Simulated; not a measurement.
# Gd2Pd2K2O6, a composed functional: a self-consistent calculation at fixed positions

Program: an electronic-structure code (development build), plane waves with its own PAW datasets. The cell is strained, with displaced atoms. It was generated, and needn't be a real material.

## Input

Lengths are in Å, energies in eV and positions fractional. Keys for the starting density, mixing and convergence are left out.

```yaml
crystal:
  lattice:
    - [0.024678, 3.838562, -0.011894]
    - [6.307872, -1.878184, 0.037417]
    - [1.736371, 0.033083, -6.875185]
  atoms:
    - { symbol: Gd, position: [0.611625, 0.269389, 0.934644] }
    - { symbol: Gd, position: [0.394002, 0.709714, 0.081664] }
    - { symbol: Pd, position: [0.047754, 0.008203, 0.23547] }
    - { symbol: Pd, position: [0.986389, 0.978216, 0.766797] }
    - { symbol: K, position: [0.322171, 0.715888, 0.547995] }
    - { symbol: K, position: [0.645131, 0.302882, 0.428812] }
    - { symbol: O, position: [0.822606, 0.654826, 0.862156] }
    - { symbol: O, position: [0.201068, 0.341575, 0.120605] }
    - { symbol: O, position: [0.462494, 0.975293, 0.79808] }
    - { symbol: O, position: [0.523272, 0.986152, 0.196608] }
    - { symbol: O, position: [0.199053, 0.3286, 0.742469] }
    - { symbol: O, position: [0.810371, 0.698171, 0.260412] }
kpoints:
  mp_grid: { grid: [5, 3, 3], shift: [0.0, 0.0, 0.0] }
magnetization:
  spin_polarized: false
scf:
  occupations: { method: fermi_dirac }
  lower_state_search: "off"
hamiltonian:
  pseudopotentials: { kind: paw }
  xc:
    exchange: { pbe: { weight: 1.0, kappa: 0.939, mu: 0.1157 } }
    correlation: lda
basis:
  ecutwfc: 420
```

## Result

- Free energy: -38904.9799 eV per cell, -3242.0817 eV per atom (its zero depends on the PAW datasets)
- Energy extrapolated to zero smearing: -38904.2273 eV per cell
- Valence electrons: 126
- k-points at the start of the run: 23
- Spin: not polarised

Electrons near each atom are the smooth valence density's integral over a sphere (radii in Å: Gd 1.40, Pd 1.40, K 1.40, O 0.95). The spheres may overlap, only waves up to 11 Å⁻¹ are summed, and the values aren't ionic charges.

| Atom | Electrons |
|---|---|
| Gd 1 | 16.10 |
| Gd 2 | 16.25 |
| Pd 3 | 17.95 |
| Pd 4 | 17.86 |
| K 5 | 7.96 |
| K 6 | 7.93 |
| O 7 | 5.64 |
| O 8 | 5.68 |
| O 9 | 5.83 |
| O 10 | 5.87 |
| O 11 | 5.63 |
| O 12 | 5.76 |

Long-wave Fourier components of the smooth valence density, as its integral over the cell times exp(-iG·r), in electrons:

| h k l | d, Å | Re | Im |
|---|---|---|---|
| 0 0 1 | 6.884 | 27.9 | -1.96 |
| 0 1 0 | 6.135 | 22.4 | 2.91 |
| 0 1 1 | 5.248 | 9.09 | -1.20 |
| 0 1 -1 | 4.116 | -6.25 | -1.59 |
| 1 0 0 | 3.675 | -1.94 | -3.98 |
| 1 -1 0 | 3.652 | 9.73 | -3.55 |
| 0 0 2 | 3.442 | -20.6 | -0.06 |
| 0 1 2 | 3.366 | -16.9 | -3.21 |
| 1 0 1 | 3.352 | -12.3 | 3.04 |
| 1 -1 -1 | 3.317 | -4.10 | 1.91 |
| 1 -1 1 | 3.142 | 3.71 | 0.50 |
| 1 0 -1 | 3.142 | -5.20 | -1.99 |
| 0 2 1 | 3.091 | -13.7 | -0.36 |
| 0 2 0 | 3.068 | -6.40 | 3.48 |

This state isn't known to be the ground state.
